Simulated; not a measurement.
# SiCaO8Li4P2, r2SCAN: a self-consistent calculation at fixed positions

Program: an electronic-structure code (development build), plane waves with its own PAW datasets. The cell is a stack of two films. It was generated, and needn't be a real material.

## Input

Lengths are in Å, energies in eV and positions fractional. Keys for the starting density, mixing and convergence are left out.

```yaml
crystal:
  lattice:
    - [4.645697, -0.052397, 0.006624]
    - [2.056196, 3.956662, 0.015656]
    - [0.011557, 0.025549, 8.108848]
  atoms:
    - { symbol: Si, position: [0.281593, 0.891406, 0.209004] }
    - { symbol: Ca, position: [0.948111, 0.589336, 0.442141] }
    - { symbol: O, position: [0.624098, 0.850526, 0.236598] }
    - { symbol: O, position: [0.022001, 0.076854, 0.376479] }
    - { symbol: O, position: [0.098338, 0.12087, 0.045282] }
    - { symbol: O, position: [0.314409, 0.523264, 0.161816] }
    - { symbol: Li, position: [0.934889, 0.536188, 0.085804] }
    - { symbol: Li, position: [0.62732, 0.230157, 0.320527] }
    - { symbol: O, position: [0.851267, 0.02664, 0.927391] }
    - { symbol: O, position: [0.257745, 0.417114, 0.850047] }
    - { symbol: O, position: [0.663616, 0.638181, 0.774903] }
    - { symbol: O, position: [0.961585, 0.902173, 0.646274] }
    - { symbol: P, position: [0.963523, 0.744963, 0.805168] }
    - { symbol: P, position: [0.569251, 0.438984, 0.916125] }
    - { symbol: Li, position: [0.645287, 0.371734, 0.586556] }
    - { symbol: Li, position: [0.275619, 0.057949, 0.702356] }
kpoints:
  mp_grid: { grid: [4, 5, 3], shift: [0.0, 0.0, 0.0] }
magnetization:
  spin_polarized: false
scf:
  occupations: { method: fermi_dirac, width: 0.0177 }
  lower_state_search: "off"
hamiltonian:
  pseudopotentials: { kind: paw }
  xc: r2scan
basis:
  ecutwfc: 500
```

## Result

- Free energy: -9347.6944 eV per cell, -584.2309 eV per atom (its zero depends on the PAW datasets)
- Energy extrapolated to zero smearing: -9347.6943 eV per cell
- Valence electrons: 84
- k-points at the start of the run: 31
- Spin: not polarised

Electrons near each atom are the smooth valence density's integral over a sphere (radii in Å: Si 1.40, Ca 1.40, O 0.95, Li 1.40, P 1.39). The spheres may overlap, only waves up to 11 Å⁻¹ are summed, and the values aren't ionic charges.

| Atom | Electrons |
|---|---|
| Si 1 | 7.27 |
| Ca 2 | 8.83 |
| O 3 | 5.99 |
| O 4 | 5.85 |
| O 5 | 5.96 |
| O 6 | 5.89 |
| Li 7 | 4.73 |
| Li 8 | 4.51 |
| O 9 | 6.11 |
| O 10 | 6.15 |
| O 11 | 6.03 |
| O 12 | 6.06 |
| P 13 | 10.00 |
| P 14 | 7.15 |
| Li 15 | 3.31 |
| Li 16 | 3.43 |

Long-wave Fourier components of the smooth valence density, as its integral over the cell times exp(-iG·r), in electrons:

| h k l | d, Å | Re | Im |
|---|---|---|---|
| 0 0 1 | 8.109 | 6.47 | 0.55 |
| 1 0 0 | 4.146 | 14.0 | 3.79 |
| 0 0 2 | 4.054 | -5.50 | 6.26 |
| 0 1 0 | 3.979 | -0.32 | 4.71 |
| 1 1 0 | 3.874 | 2.04 | 4.06 |
| 1 0 -1 | 3.692 | -2.02 | -7.27 |
| 1 0 1 | 3.691 | -8.64 | -4.28 |
| 0 1 1 | 3.582 | -2.12 | -6.57 |
| 0 1 -1 | 3.563 | 0.46 | -2.01 |
| 1 1 1 | 3.503 | -0.89 | 2.76 |
| 1 1 -1 | 3.488 | 6.00 | -2.15 |
| 1 0 -2 | 2.899 | 18.5 | -3.79 |
| 1 0 2 | 2.898 | 7.89 | 3.32 |
| 0 1 2 | 2.849 | 3.48 | -9.66 |

This state isn't known to be the ground state.
